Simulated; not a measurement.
# O4I2Si2Ba2, r2SCAN: a self-consistent calculation at fixed positions

Program: an electronic-structure code (development build), plane waves with its own PAW datasets. The cell is a known structure type with other elements put in, then strained and with its atoms displaced. It was generated, and needn't be a real material.

## Input

Lengths are in Å, energies in eV and positions fractional. Keys for the starting density, mixing and convergence are left out.

```yaml
crystal:
  lattice:
    - [5.71588, -0.016306, -0.004349]
    - [2.876839, -6.636732, -0.020144]
    - [0.004185, -0.01492, -5.491889]
  atoms:
    - { symbol: O, position: [0.254165, 0.990354, 0.007293] }
    - { symbol: O, position: [0.763091, 0.9839, 0.48838] }
    - { symbol: O, position: [0.741179, 0.978414, 0.005097] }
    - { symbol: O, position: [0.243207, 0.020633, 0.520905] }
    - { symbol: I, position: [0.751223, 0.500893, 0.725627] }
    - { symbol: I, position: [0.250367, 0.504584, 0.252196] }
    - { symbol: Si, position: [0.082185, 0.845405, 0.750999] }
    - { symbol: Si, position: [0.914267, 0.151177, 0.235905] }
    - { symbol: Ba, position: [0.408591, 0.205716, 0.735525] }
    - { symbol: Ba, position: [0.625195, 0.778595, 0.253414] }
kpoints:
  mp_grid: { grid: [4, 3, 4], shift: [0.0, 0.5, 0.0] }
magnetization:
  spin_polarized: false
scf:
  occupations: { method: fermi_dirac }
  lower_state_search: "off"
hamiltonian:
  pseudopotentials: { kind: paw }
  xc: r2scan
basis:
  ecutwfc: 500
```

## Result

- Free energy: -30539.2049 eV per cell, -3053.9205 eV per atom (its zero depends on the PAW datasets)
- Energy extrapolated to zero smearing: -30539.1030 eV per cell
- Valence electrons: 86
- k-points at the start of the run: 26
- Spin: not polarised

Electrons near each atom are the smooth valence density's integral over a sphere (radii in Å: O 0.95, I 1.40, Si 1.40, Ba 1.40). The spheres may overlap, only waves up to 11 Å⁻¹ are summed, and the values aren't ionic charges.

| Atom | Electrons |
|---|---|
| O 1 | 5.56 |
| O 2 | 5.61 |
| O 3 | 5.61 |
| O 4 | 5.59 |
| I 5 | 15.17 |
| I 6 | 15.16 |
| Si 7 | 2.67 |
| Si 8 | 2.65 |
| Ba 9 | 7.57 |
| Ba 10 | 7.60 |

Long-wave Fourier components of the smooth valence density, as its integral over the cell times exp(-iG·r), in electrons:

| h k l | d, Å | Re | Im |
|---|---|---|---|
| 0 1 0 | 6.628 | -0.49 | 1.69 |
| 0 0 1 | 5.492 | -2.88 | -0.32 |
| 1 1 0 | 5.260 | -7.51 | 0.58 |
| 1 0 0 | 5.238 | -6.01 | 1.14 |
| 0 1 1 | 4.240 | 10.5 | 1.96 |
| 0 1 -1 | 4.218 | -6.25 | 0.85 |
| 1 1 1 | 3.805 | 17.8 | 1.03 |
| 1 1 -1 | 3.792 | -17.2 | 1.52 |
| 1 0 -1 | 3.792 | 14.7 | -0.95 |
| 1 0 1 | 3.789 | -15.7 | -1.95 |
| 1 2 0 | 3.506 | 0.90 | -0.17 |
| 1 -1 0 | 3.486 | 5.33 | -0.60 |
| 0 2 0 | 3.314 | 32.3 | 0.10 |
| 1 2 1 | 2.962 | -26.6 | -1.25 |

This state isn't known to be the ground state.
